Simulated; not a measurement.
# K2BF6, a composed functional: a self-consistent calculation at fixed positions

Program: an electronic-structure code (development build), plane waves with its own PAW datasets. The cell is a known structure type with other elements put in, at an estimated volume. It was generated, and needn't be a real material.

## Input

Lengths are in Å, energies in eV and positions fractional. Keys for the starting density, mixing and convergence are left out.

```yaml
crystal:
  lattice:
    - [0.0, 3.949753, 3.949753]
    - [3.949753, 0.0, 3.949753]
    - [3.949753, 3.949753, 0.0]
  atoms:
    - { symbol: K, position: [0.25, 0.25, 0.25] }
    - { symbol: K, position: [0.75, 0.75, 0.75] }
    - { symbol: B, position: [0.0, 0.0, 0.0] }
    - { symbol: F, position: [0.794, 0.206, 0.206] }
    - { symbol: F, position: [0.206, 0.794, 0.206] }
    - { symbol: F, position: [0.206, 0.794, 0.794] }
    - { symbol: F, position: [0.794, 0.206, 0.794] }
    - { symbol: F, position: [0.206, 0.206, 0.794] }
    - { symbol: F, position: [0.794, 0.794, 0.206] }
kpoints:
  mp_grid: { grid: [2, 2, 2], shift: [0, 0, 0] }
magnetization:
  spin_polarized: false
scf:
  occupations: { method: cold, width: 0.0206 }
hamiltonian:
  pseudopotentials: { kind: paw }
  xc:
    exchange: pbe
    correlation: pbe
    exx: { coeff: 0.224, omega: 0.295 }
basis:
  ecutwfc: 420
```

## Result

The hybrid ran on the mesh above. Its free energy and density were then corrected to a 4×4×4 mesh, by adding the change that a PBE run showed between the two meshes.

- Free energy: -8084.7536 eV per cell, -898.3060 eV per atom (its zero depends on the PAW datasets)
- Valence electrons: 63
- k-points at the start of the run: 3
- Spin: not polarised

Electrons near each atom are the smooth valence density's integral over a sphere (radii in Å: K 1.40, B 1.15, F 0.96). The spheres may overlap, only waves up to 11 Å⁻¹ are summed, and the values aren't ionic charges.

| Atom | Electrons |
|---|---|
| K 1 | 7.83 |
| K 2 | 7.83 |
| B 3 | 3.90 |
| F 4 | 6.72 |
| F 5 | 6.72 |
| F 6 | 6.72 |
| F 7 | 6.72 |
| F 8 | 6.72 |
| F 9 | 6.72 |

Long-wave Fourier components of the smooth valence density, as its integral over the cell times exp(-iG·r), in electrons:

| h k l | d, Å | Re | Im |
|---|---|---|---|
| 1 1 1 | 4.561 | 12.1 | 0.00 |
| 0 1 0 | 4.561 | 12.1 | 0.00 |
| 1 0 0 | 4.561 | 12.1 | 0.00 |
| 0 0 1 | 4.561 | 12.1 | 0.00 |
| 0 1 1 | 3.950 | 3.17 | 0.00 |
| 1 0 1 | 3.950 | 3.17 | 0.00 |
| 1 1 0 | 3.950 | 3.17 | 0.00 |
| 1 1 2 | 2.793 | 2.94 | 0.00 |
| 1 2 1 | 2.793 | 2.94 | 0.00 |
| 1 -1 0 | 2.793 | 2.94 | 0.00 |
| 2 1 1 | 2.793 | 2.94 | 0.00 |
| 0 1 -1 | 2.793 | 2.94 | 0.00 |
| 1 0 -1 | 2.793 | 2.94 | 0.00 |
| 0 1 2 | 2.382 | -1.20 | 0.00 |

This state isn't known to be the ground state.
